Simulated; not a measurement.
# PrH3, a composed functional: a self-consistent calculation at fixed positions

Program: an electronic-structure code (development build), plane waves with its own PAW datasets. The system is an isolated atom, molecule or cluster in a periodic box.

## Input

Lengths are in Å, energies in eV and positions fractional. Keys for the starting density, mixing and convergence are left out.

```yaml
crystal:
  lattice:
    - [10.697746, 0.0, 0.0]
    - [0.0, 12.178506, 0.0]
    - [0.0, 0.0, 12.254085]
  atoms:
    - { symbol: Pr, position: [0.550414822, 0.478712805, 0.519977251], spin: 2 }
    - { symbol: H, position: [0.436290441, 0.632912339, 0.46001098] }
    - { symbol: H, position: [0.582100822, 0.367087661, 0.3648236] }
    - { symbol: H, position: [0.417899178, 0.381587952, 0.6351764] }
kpoints:
  mp_grid: { grid: [1, 1, 1], shift: [0.0, 0.0, 0.0] }
magnetization:
  spin_polarized: true
scf:
  occupations: { method: fermi_dirac }
hamiltonian:
  pseudopotentials: { kind: paw }
  xc: { exchange: { rpbe: 0.55, b88: 0.45 }, correlation: pbe }
basis:
  ecutwfc: 420
```

## Result

- Free energy: -6996.6979 eV per cell, -1749.1745 eV per atom (its zero depends on the PAW datasets)
- Energy extrapolated to zero smearing: -6996.5877 eV per cell
- Valence electrons: 16
- k-points at the start of the run: 1
- Spin: collinear
- Total spin moment of the cell: about 2.0 μB

Electrons near each atom are the smooth valence density's integral over a sphere (radii in Å: Pr 1.40, H 0.66). The spheres may overlap, only waves up to 11 Å⁻¹ are summed, and the values aren't ionic charges. The spin moments are the program's own, from other spheres that don't overlap.

| Atom | Electrons | Spin moment, μB |
|---|---|---|
| Pr 1 | 10.30 | 2.08 |
| H 2 | 0.59 | -0.05 |
| H 3 | 0.59 | -0.05 |
| H 4 | 0.59 | -0.04 |

Long-wave Fourier components of the smooth valence density, as its integral over the cell times exp(-iG·r), in electrons:

| h k l | d, Å | Re | Im |
|---|---|---|---|
| 0 0 1 | 12.254 | -14.2 | 1.04 |
| 0 1 0 | 12.178 | -13.9 | -2.42 |
| 1 0 0 | 10.698 | -14.1 | 2.88 |
| 0 1 1 | 8.638 | 12.9 | 0.56 |
| 0 1 -1 | 8.638 | 12.2 | 2.85 |
| 1 0 1 | 8.059 | 13.1 | -3.72 |
| 1 0 -1 | 8.059 | 12.1 | -1.77 |
| 1 1 0 | 8.037 | 13.2 | -0.79 |
| 1 -1 0 | 8.037 | 11.5 | -4.88 |
| 1 1 1 | 6.721 | -12.6 | 1.63 |
| 1 1 -1 | 6.721 | -11.4 | 0.89 |
| 1 -1 1 | 6.721 | -10.3 | 5.90 |
| 1 -1 -1 | 6.721 | -10.5 | 2.44 |
| 0 0 2 | 6.127 | 10.2 | -1.81 |

This state isn't known to be the ground state.
